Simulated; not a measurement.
# ScCu2, PBE: a self-consistent calculation at fixed positions

Program: an electronic-structure code (development build), plane waves with its own PAW datasets. The cell is a crystal's, with a point defect. It was generated, and needn't be a real material.

## Input

Lengths are in Å, energies in eV and positions fractional. Keys for the starting density, mixing and convergence are left out.

```yaml
crystal:
  lattice:
    - [6.525903, -0.014018, -0.093916]
    - [-0.007009, 3.303851, -0.066879]
    - [-0.046958, -0.066879, 3.278503]
  atoms:
    - { symbol: Sc, position: [0.230959, 0.598561, 0.528116] }
    - { symbol: Cu, position: [0.02161, 0.023774, 0.003875] }
    - { symbol: Cu, position: [0.497301, 0.03042, 0.033114] }
kpoints:
  mp_grid: { grid: [3, 5, 6], shift: [0.0, 0.0, 0.5] }
magnetization:
  spin_polarized: false
scf:
  occupations: { method: fermi_dirac }
  lower_state_search: "off"
hamiltonian:
  pseudopotentials: { kind: paw }
  xc: pbe
basis:
  ecutwfc: 420
```

## Result

- Free energy: -15384.8882 eV per cell, -5128.2961 eV per atom (its zero depends on the PAW datasets)
- Energy extrapolated to zero smearing: -15384.8624 eV per cell
- Valence electrons: 49
- k-points at the start of the run: 45
- Spin: not polarised

Electrons near each atom are the smooth valence density's integral over a sphere (radii in Å: Sc 1.40, Cu 1.40). The spheres may overlap, only waves up to 11 Å⁻¹ are summed, and the values aren't ionic charges.

| Atom | Electrons |
|---|---|
| Sc 1 | 9.56 |
| Cu 2 | 18.34 |
| Cu 3 | 18.16 |

Long-wave Fourier components of the smooth valence density, as its integral over the cell times exp(-iG·r), in electrons:

| h k l | d, Å | Re | Im |
|---|---|---|---|
| 1 0 0 | 6.524 | 0.98 | -12.2 |
| 0 1 0 | 3.302 | 24.3 | -1.15 |
| 0 0 1 | 3.276 | 23.2 | -2.29 |
| 2 0 0 | 3.262 | 23.0 | -5.14 |
| 1 0 -1 | 2.962 | -1.54 | 0.94 |
| 1 -1 0 | 2.952 | -3.85 | 1.60 |
| 1 1 0 | 2.940 | 2.55 | 3.70 |
| 1 0 1 | 2.894 | 0.38 | 6.34 |
| 0 1 -1 | 2.374 | 30.0 | -3.50 |
| 2 0 -1 | 2.345 | 29.2 | 1.95 |
| 2 -1 0 | 2.326 | 28.1 | 5.01 |
| 2 1 0 | 2.314 | 28.6 | -8.94 |
| 0 1 1 | 2.279 | 27.2 | -10.4 |
| 2 0 1 | 2.279 | 29.1 | -5.50 |

This state isn't known to be the ground state.
